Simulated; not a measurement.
# RbBaLa2Cd2Te6, PBE: a self-consistent calculation at fixed positions

Program: an electronic-structure code (development build), plane waves with its own PAW datasets. The cell is a crystal's, with a point defect. It was generated, and needn't be a real material.

## Input

Lengths are in Å, energies in eV and positions fractional. Keys for the starting density, mixing and convergence are left out.

```yaml
crystal:
  lattice:
    - [4.463315, -0.031488, -0.022564]
    - [2.289324, -8.100316, -0.024613]
    - [0.05905, -0.01905, -11.566404]
  atoms:
    - { symbol: Rb, position: [0.754658, 0.502105, 0.255693] }
    - { symbol: Ba, position: [0.237859, 0.48899, 0.751693] }
    - { symbol: La, position: [0.014365, 0.99428, 0.506303] }
    - { symbol: La, position: [0.011135, 0.997705, 0.000574] }
    - { symbol: Cd, position: [0.453616, 0.082631, 0.24508] }
    - { symbol: Cd, position: [0.526556, 0.928462, 0.744753] }
    - { symbol: Te, position: [0.374497, 0.242988, 0.446957] }
    - { symbol: Te, position: [0.626597, 0.745537, 0.943608] }
    - { symbol: Te, position: [0.639813, 0.752179, 0.54721] }
    - { symbol: Te, position: [0.35802, 0.254908, 0.057378] }
    - { symbol: Te, position: [0.057331, 0.87636, 0.251333] }
    - { symbol: Te, position: [0.925785, 0.134726, 0.749023] }
kpoints:
  mp_grid: { grid: [4, 3, 2], shift: [0.0, 0.5, 0.5] }
magnetization:
  spin_polarized: false
scf:
  occupations: { method: fermi_dirac }
  lower_state_search: "off"
hamiltonian:
  pseudopotentials: { kind: paw }
  xc: pbe
basis:
  ecutwfc: 420
```

## Result

- Free energy: -80117.9977 eV per cell, -6676.4998 eV per atom (its zero depends on the PAW datasets)
- Energy extrapolated to zero smearing: -80117.9286 eV per cell
- Valence electrons: 177
- k-points at the start of the run: 12
- Spin: not polarised

Electrons near each atom are the smooth valence density's integral over a sphere (radii in Å: Rb 1.40, Ba 1.40, La 1.40, Cd 1.40, Te 1.40). The spheres may overlap, only waves up to 11 Å⁻¹ are summed, and the values aren't ionic charges.

| Atom | Electrons |
|---|---|
| Rb 1 | 7.45 |
| Ba 2 | 7.31 |
| La 3 | 8.33 |
| La 4 | 8.29 |
| Cd 5 | 18.94 |
| Cd 6 | 18.88 |
| Te 7 | 14.27 |
| Te 8 | 14.23 |
| Te 9 | 14.26 |
| Te 10 | 14.28 |
| Te 11 | 14.28 |
| Te 12 | 14.29 |

Long-wave Fourier components of the smooth valence density, as its integral over the cell times exp(-iG·r), in electrons:

| h k l | d, Å | Re | Im |
|---|---|---|---|
| 0 0 1 | 11.566 | -0.89 | 0.42 |
| 0 1 0 | 8.084 | 55.9 | -1.87 |
| 0 1 1 | 6.636 | -16.1 | -1.05 |
| 0 1 -1 | 6.616 | 12.9 | -0.70 |
| 0 0 2 | 5.783 | -17.6 | -1.56 |
| 0 1 2 | 4.710 | -22.7 | 0.16 |
| 0 1 -2 | 4.696 | -18.7 | 5.66 |
| 1 1 0 | 4.318 | -33.2 | -1.85 |
| 1 0 0 | 4.286 | -28.2 | -1.50 |
| 1 1 1 | 4.059 | 17.6 | -0.15 |
| 0 2 0 | 4.042 | -7.48 | -0.63 |
| 1 1 -1 | 4.031 | -15.9 | -1.25 |
| 1 0 1 | 4.031 | -17.0 | -2.06 |
| 1 0 -1 | 4.008 | 17.5 | -1.56 |

This state isn't known to be the ground state.
